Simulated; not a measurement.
# O6Ba2YRu, r2SCAN: a self-consistent calculation at fixed positions

Program: an electronic-structure code (development build), plane waves with its own PAW datasets. The cell is a slab in vacuum. It was generated, and needn't be a real material.

## Input

Lengths are in Å, energies in eV and positions fractional. Keys for the starting density, mixing and convergence are left out.

```yaml
crystal:
  lattice:
    - [5.896623, 0.0, 0.0]
    - [0.254505, 8.426833, 0.0]
    - [0.0, 0.0, 13.783529]
  atoms:
    - { symbol: O, position: [0.112749, 0.383336, 0.048756] }
    - { symbol: O, position: [0.382305, 0.123834, 0.174486] }
    - { symbol: O, position: [0.146321, 0.862376, 0.050841] }
    - { symbol: O, position: [0.372519, 0.634378, 0.151222] }
    - { symbol: O, position: [0.868449, 0.60885, 0.152919] }
    - { symbol: O, position: [0.849888, 0.11634, 0.17835] }
    - { symbol: Ba, position: [0.601211, 0.37432, 0.053508] }
    - { symbol: Ba, position: [0.62877, 0.875306, 0.051322] }
    - { symbol: "Y", position: [0.11578, 0.107504, 0.044671] }
    - { symbol: Ru, position: [0.11622, 0.627779, 0.061857] }
kpoints:
  mp_grid: { grid: [3, 2, 1], shift: [0.0, 0.5, 0.0] }
magnetization:
  spin_polarized: false
scf:
  occupations: { method: fermi_dirac }
  lower_state_search: "off"
hamiltonian:
  pseudopotentials: { kind: paw }
  xc: r2scan
basis:
  ecutwfc: 500
```

## Result

- Free energy: -25086.2204 eV per cell, -2508.6220 eV per atom (its zero depends on the PAW datasets)
- Energy extrapolated to zero smearing: -25086.0302 eV per cell
- Valence electrons: 83
- k-points at the start of the run: 3
- Spin: not polarised

Electrons near each atom are the smooth valence density's integral over a sphere (radii in Å: O 0.95, Ba 1.40, Y 1.40, Ru 1.40). The spheres may overlap, only waves up to 11 Å⁻¹ are summed, and the values aren't ionic charges.

| Atom | Electrons |
|---|---|
| O 1 | 5.58 |
| O 2 | 5.36 |
| O 3 | 5.69 |
| O 4 | 5.48 |
| O 5 | 5.47 |
| O 6 | 5.35 |
| Ba 7 | 7.30 |
| Ba 8 | 7.31 |
| Y 9 | 9.01 |
| Ru 10 | 15.26 |

Long-wave Fourier components of the smooth valence density, as its integral over the cell times exp(-iG·r), in electrons:

| h k l | d, Å | Re | Im |
|---|---|---|---|
| 0 0 1 | 13.784 | 65.2 | -39.5 |
| 0 1 0 | 8.427 | -3.13 | 5.06 |
| 0 1 1 | 7.190 | -2.24 | 6.55 |
| 0 1 -1 | 7.190 | -5.56 | 4.57 |
| 0 0 2 | 6.892 | 28.3 | -51.5 |
| 1 0 0 | 5.894 | 13.1 | -13.1 |
| 1 0 1 | 5.419 | 8.86 | -16.5 |
| 1 0 -1 | 5.419 | 16.2 | -9.03 |
| 0 1 2 | 5.335 | 1.27 | 9.18 |
| 0 1 -2 | 5.335 | -9.03 | 0.78 |
| 1 1 0 | 4.900 | 0.64 | 6.21 |
| 1 -1 0 | 4.763 | -7.50 | -1.17 |
| 1 1 1 | 4.617 | 3.74 | 4.81 |
| 1 1 -1 | 4.617 | -2.67 | 5.33 |

This state isn't known to be the ground state.
